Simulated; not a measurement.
# N2Lu2Ca2, r2SCAN: a self-consistent calculation at fixed positions

Program: an electronic-structure code (development build), plane waves with its own PAW datasets. The cell is a known structure type with other elements put in, then strained and with its atoms displaced. It was generated, and needn't be a real material.

## Input

Lengths are in Å, energies in eV and positions fractional. Keys for the starting density, mixing and convergence are left out.

```yaml
crystal:
  lattice:
    - [3.90185, -0.001205, 0.009229]
    - [-0.001205, 3.833657, 0.020867]
    - [0.018603, 0.042062, 7.699817]
  atoms:
    - { symbol: "N", position: [0.982915, 0.972949, 0.982935] }
    - { symbol: "N", position: [0.483593, 0.510375, 0.980195] }
    - { symbol: Lu, position: [0.952669, 0.477622, 0.160763] }
    - { symbol: Lu, position: [0.531486, 0.037164, 0.861215] }
    - { symbol: Ca, position: [0.023847, 0.547132, 0.645411] }
    - { symbol: Ca, position: [0.606434, 0.027842, 0.385502] }
kpoints:
  mp_grid: { grid: [5, 5, 3], shift: [0.5, 0.0, 0.5] }
magnetization:
  spin_polarized: false
scf:
  occupations: { method: fermi_dirac }
  lower_state_search: "off"
hamiltonian:
  pseudopotentials: { kind: paw }
  xc: r2scan
basis:
  ecutwfc: 500
```

## Result

- Free energy: -33901.8149 eV per cell, -5650.3025 eV per atom (its zero depends on the PAW datasets)
- Energy extrapolated to zero smearing: -33901.7456 eV per cell
- Valence electrons: 80
- k-points at the start of the run: 38
- Spin: not polarised

Electrons near each atom are the smooth valence density's integral over a sphere (radii in Å: N 1.02, Lu 1.40, Ca 1.40). The spheres may overlap, only waves up to 11 Å⁻¹ are summed, and the values aren't ionic charges.

| Atom | Electrons |
|---|---|
| N 1 | 4.88 |
| N 2 | 4.88 |
| Lu 3 | 23.03 |
| Lu 4 | 23.57 |
| Ca 5 | 8.51 |
| Ca 6 | 8.58 |

Long-wave Fourier components of the smooth valence density, as its integral over the cell times exp(-iG·r), in electrons:

| h k l | d, Å | Re | Im |
|---|---|---|---|
| 0 0 1 | 7.699 | 24.8 | 0.44 |
| 1 0 0 | 3.902 | 0.84 | 12.8 |
| 0 0 2 | 3.850 | -4.33 | 3.85 |
| 0 1 0 | 3.833 | -0.18 | -5.49 |
| 1 0 1 | 3.487 | 2.67 | -18.2 |
| 1 0 -1 | 3.474 | -7.47 | 24.1 |
| 0 1 1 | 3.447 | -0.23 | 17.1 |
| 0 1 -1 | 3.417 | 2.00 | -24.2 |
| 1 0 2 | 2.747 | -8.56 | -40.8 |
| 1 -1 0 | 2.735 | -35.5 | -1.11 |
| 1 0 -2 | 2.734 | -3.08 | 36.7 |
| 1 1 0 | 2.734 | -31.2 | 6.98 |
| 0 1 2 | 2.731 | 9.94 | 41.4 |
| 0 1 -2 | 2.702 | 2.33 | -37.5 |

This state isn't known to be the ground state.
